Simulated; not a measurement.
# Ru2Au6, r2SCAN: a self-consistent calculation at fixed positions

Program: an electronic-structure code (development build), plane waves with its own PAW datasets. The cell is a known structure type with other elements put in, then strained and with its atoms displaced. It was generated, and needn't be a real material.

## Input

Lengths are in Å, energies in eV and positions fractional. Keys for the starting density, mixing and convergence are left out.

```yaml
crystal:
  lattice:
    - [5.138893, -0.018764, 0.073019]
    - [-0.018764, 5.159886, 0.027535]
    - [0.073019, 0.027535, 5.237193]
  atoms:
    - { symbol: Ru, position: [0.009356, 0.009174, 0.004855] }
    - { symbol: Ru, position: [0.516352, 0.529902, 0.4934] }
    - { symbol: Au, position: [0.27068, 0.003699, 0.507248] }
    - { symbol: Au, position: [0.479599, 0.776364, 0.006675] }
    - { symbol: Au, position: [0.782053, 0.012122, 0.519315] }
    - { symbol: Au, position: [0.487864, 0.240671, 0.013936] }
    - { symbol: Au, position: [0.006893, 0.523258, 0.766469] }
    - { symbol: Au, position: [0.013002, 0.502141, 0.236267] }
kpoints:
  mp_grid: { grid: [4, 4, 4], shift: [0.5, 0.0, 0.5] }
magnetization:
  spin_polarized: false
scf:
  occupations: { method: fermi_dirac }
  lower_state_search: "off"
hamiltonian:
  pseudopotentials: { kind: paw }
  xc: r2scan
basis:
  ecutwfc: 500
```

## Result

- Free energy: -90757.2792 eV per cell, -11344.6599 eV per atom (its zero depends on the PAW datasets)
- Energy extrapolated to zero smearing: -90757.0805 eV per cell
- Valence electrons: 146
- k-points at the start of the run: 32
- Spin: not polarised

Electrons near each atom are the smooth valence density's integral over a sphere (radii in Å: Ru 1.40, Au 1.40). The spheres may overlap, only waves up to 11 Å⁻¹ are summed, and the values aren't ionic charges.

| Atom | Electrons |
|---|---|
| Ru 1 | 14.96 |
| Ru 2 | 14.85 |
| Au 3 | 17.97 |
| Au 4 | 18.03 |
| Au 5 | 17.96 |
| Au 6 | 18.00 |
| Au 7 | 17.95 |
| Au 8 | 17.96 |

Long-wave Fourier components of the smooth valence density, as its integral over the cell times exp(-iG·r), in electrons:

| h k l | d, Å | Re | Im |
|---|---|---|---|
| 0 0 1 | 5.235 | 3.09 | -0.40 |
| 0 1 0 | 5.160 | 3.90 | 2.48 |
| 1 0 0 | 5.137 | 1.28 | -4.83 |
| 1 0 1 | 3.720 | -4.58 | -2.38 |
| 0 1 1 | 3.695 | -6.50 | 1.06 |
| 0 1 -1 | 3.655 | -2.07 | -3.70 |
| 1 -1 0 | 3.654 | -8.04 | -0.14 |
| 1 1 0 | 3.627 | -5.58 | -1.16 |
| 1 0 -1 | 3.616 | -1.26 | -6.59 |
| 1 1 1 | 3.020 | -6.88 | 2.19 |
| 1 -1 1 | 3.014 | -5.01 | -1.69 |
| 1 -1 -1 | 2.979 | -6.15 | -0.88 |
| 1 1 -1 | 2.944 | -3.67 | 2.22 |
| 0 0 2 | 2.618 | 37.0 | -5.50 |

This state isn't known to be the ground state.
